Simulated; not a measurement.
# Co2Sc2O4, a composed functional: a self-consistent calculation at fixed positions

Program: an electronic-structure code (development build), plane waves with its own PAW datasets. The cell is a known structure type with other elements put in, at an estimated volume. It was generated, and needn't be a real material.

## Input

Lengths are in Å, energies in eV and positions fractional. Keys for the starting density, mixing and convergence are left out.

```yaml
crystal:
  lattice:
    - [1.58442598, 2.74430211, 0.0]
    - [-1.58442598, 2.74430211, 0.0]
    - [0.0, 0.0, 11.23836999]
  atoms:
    - { symbol: Co, position: [0.3333, 0.3334, 0.25] }
    - { symbol: Co, position: [0.6666, 0.6667, 0.75] }
    - { symbol: Sc, position: [0.0, 0.0, 0.0] }
    - { symbol: Sc, position: [0.0, 0.0, 0.5] }
    - { symbol: O, position: [0.3333, 0.3334, 0.08945] }
    - { symbol: O, position: [0.6666, 0.6667, 0.58945] }
    - { symbol: O, position: [0.3333, 0.3334, 0.41055] }
    - { symbol: O, position: [0.6667, 0.6667, 0.91055] }
kpoints:
  mp_grid: { grid: [7, 7, 2], shift: [0.0, 0.0, 0.5] }
magnetization:
  spin_polarized: false
scf:
  occupations: { method: fermi_dirac }
  lower_state_search: "off"
hamiltonian:
  pseudopotentials: { kind: paw }
  xc: { exchange: { rpw86: 0.87, rpbe: 0.13 }, correlation: pbe }
basis:
  ecutwfc: 420
```

## Result

- Free energy: -16904.4370 eV per cell, -2113.0546 eV per atom (its zero depends on the PAW datasets)
- Energy extrapolated to zero smearing: -16904.2370 eV per cell
- Valence electrons: 80
- k-points at the start of the run: 49
- Spin: not polarised

Electrons near each atom are the smooth valence density's integral over a sphere (radii in Å: Co 1.39, Sc 1.40, O 0.95). The spheres may overlap, only waves up to 11 Å⁻¹ are summed, and the values aren't ionic charges.

| Atom | Electrons |
|---|---|
| Co 1 | 17.02 |
| Co 2 | 17.02 |
| Sc 3 | 10.18 |
| Sc 4 | 10.18 |
| O 5 | 5.82 |
| O 6 | 5.82 |
| O 7 | 5.82 |
| O 8 | 5.82 |

Long-wave Fourier components of the smooth valence density, as its integral over the cell times exp(-iG·r), in electrons:

| h k l | d, Å | Re | Im |
|---|---|---|---|
| 0 0 2 | 5.619 | -3.12 | 0.00 |
| 0 0 4 | 2.810 | 25.6 | 0.00 |
| 0 1 0 | 2.744 | -8.75 | 0.01 |
| 1 0 0 | 2.744 | -8.75 | -0.01 |
| 1 1 0 | 2.744 | -8.74 | 0.00 |
| 0 1 1 | 2.666 | -28.0 | 0.01 |
| 0 1 -1 | 2.666 | 28.0 | -0.01 |
| 1 0 1 | 2.666 | -28.0 | -0.01 |
| 1 0 -1 | 2.666 | 28.0 | 0.01 |
| 1 1 1 | 2.666 | 28.0 | 0.00 |
| 1 1 -1 | 2.666 | -28.0 | 0.00 |
| 0 1 2 | 2.466 | 18.3 | 0.00 |
| 0 1 -2 | 2.466 | 18.3 | 0.00 |
| 1 0 2 | 2.466 | 18.3 | 0.00 |

This state isn't known to be the ground state.
